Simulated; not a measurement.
# Sb2V2O8, r2SCAN: a self-consistent calculation at fixed positions

Program: an electronic-structure code (development build), plane waves with its own PAW datasets. The cell is a known structure type with other elements put in, then strained and with its atoms displaced. It was generated, and needn't be a real material.

## Input

Lengths are in Å, energies in eV and positions fractional. Keys for the starting density, mixing and convergence are left out.

```yaml
crystal:
  lattice:
    - [-0.043917, 5.067636, -0.05932]
    - [2.511896, 2.460361, 5.622974]
    - [2.563519, 2.597042, -5.705215]
  atoms:
    - { symbol: Sb, position: [0.253621, 0.632044, 0.365061] }
    - { symbol: Sb, position: [0.734963, 0.365665, 0.63299] }
    - { symbol: V, position: [0.257801, 0.126507, 0.859996] }
    - { symbol: V, position: [0.737728, 0.870189, 0.134257] }
    - { symbol: O, position: [0.353704, 0.35195, 0.9351] }
    - { symbol: O, position: [0.14839, 0.068316, 0.653814] }
    - { symbol: O, position: [0.636692, 0.643991, 0.058856] }
    - { symbol: O, position: [0.862458, 0.933283, 0.354378] }
    - { symbol: O, position: [0.132731, 0.705759, 0.798379] }
    - { symbol: O, position: [0.383711, 0.196678, 0.292037] }
    - { symbol: O, position: [0.880047, 0.297479, 0.200165] }
    - { symbol: O, position: [0.616788, 0.816211, 0.719376] }
kpoints:
  mp_grid: { grid: [5, 4, 4], shift: [0.5, 0.5, 0.5] }
magnetization:
  spin_polarized: false
scf:
  occupations: { method: fermi_dirac }
  lower_state_search: "off"
hamiltonian:
  pseudopotentials: { kind: paw }
  xc: r2scan
basis:
  ecutwfc: 500
```

## Result

- Free energy: -23383.3046 eV per cell, -1948.6087 eV per atom (its zero depends on the PAW datasets)
- Energy extrapolated to zero smearing: -23383.3046 eV per cell
- Valence electrons: 104
- k-points at the start of the run: 40
- Spin: not polarised

Electrons near each atom are the smooth valence density's integral over a sphere (radii in Å: Sb 1.40, V 1.40, O 0.95). The spheres may overlap, only waves up to 11 Å⁻¹ are summed, and the values aren't ionic charges.

| Atom | Electrons |
|---|---|
| Sb 1 | 12.67 |
| Sb 2 | 12.68 |
| V 3 | 15.31 |
| V 4 | 14.55 |
| O 5 | 5.82 |
| O 6 | 5.83 |
| O 7 | 5.80 |
| O 8 | 5.74 |
| O 9 | 5.68 |
| O 10 | 5.74 |
| O 11 | 5.70 |
| O 12 | 5.76 |

Long-wave Fourier components of the smooth valence density, as its integral over the cell times exp(-iG·r), in electrons:

| h k l | d, Å | Re | Im |
|---|---|---|---|
| 0 1 -1 | 5.663 | -5.54 | -0.33 |
| 0 0 1 | 4.681 | 2.72 | 0.62 |
| 1 0 1 | 4.666 | 2.89 | -0.72 |
| 0 1 0 | 4.648 | 3.19 | -0.24 |
| 1 1 0 | 4.584 | -2.28 | 0.27 |
| 1 0 0 | 3.621 | -2.76 | -0.72 |
| 1 1 1 | 3.582 | -1.14 | -1.05 |
| 1 -1 1 | 3.065 | 33.9 | 1.29 |
| 1 -1 2 | 3.062 | 9.39 | 0.66 |
| 1 0 2 | 3.059 | 33.7 | 1.84 |
| 0 1 -2 | 3.052 | -6.64 | 0.20 |
| 1 1 -1 | 3.036 | -33.8 | -1.01 |
| 0 2 -1 | 3.025 | -5.99 | -0.22 |
| 1 2 0 | 2.995 | -34.7 | -0.42 |

This state isn't known to be the ground state.
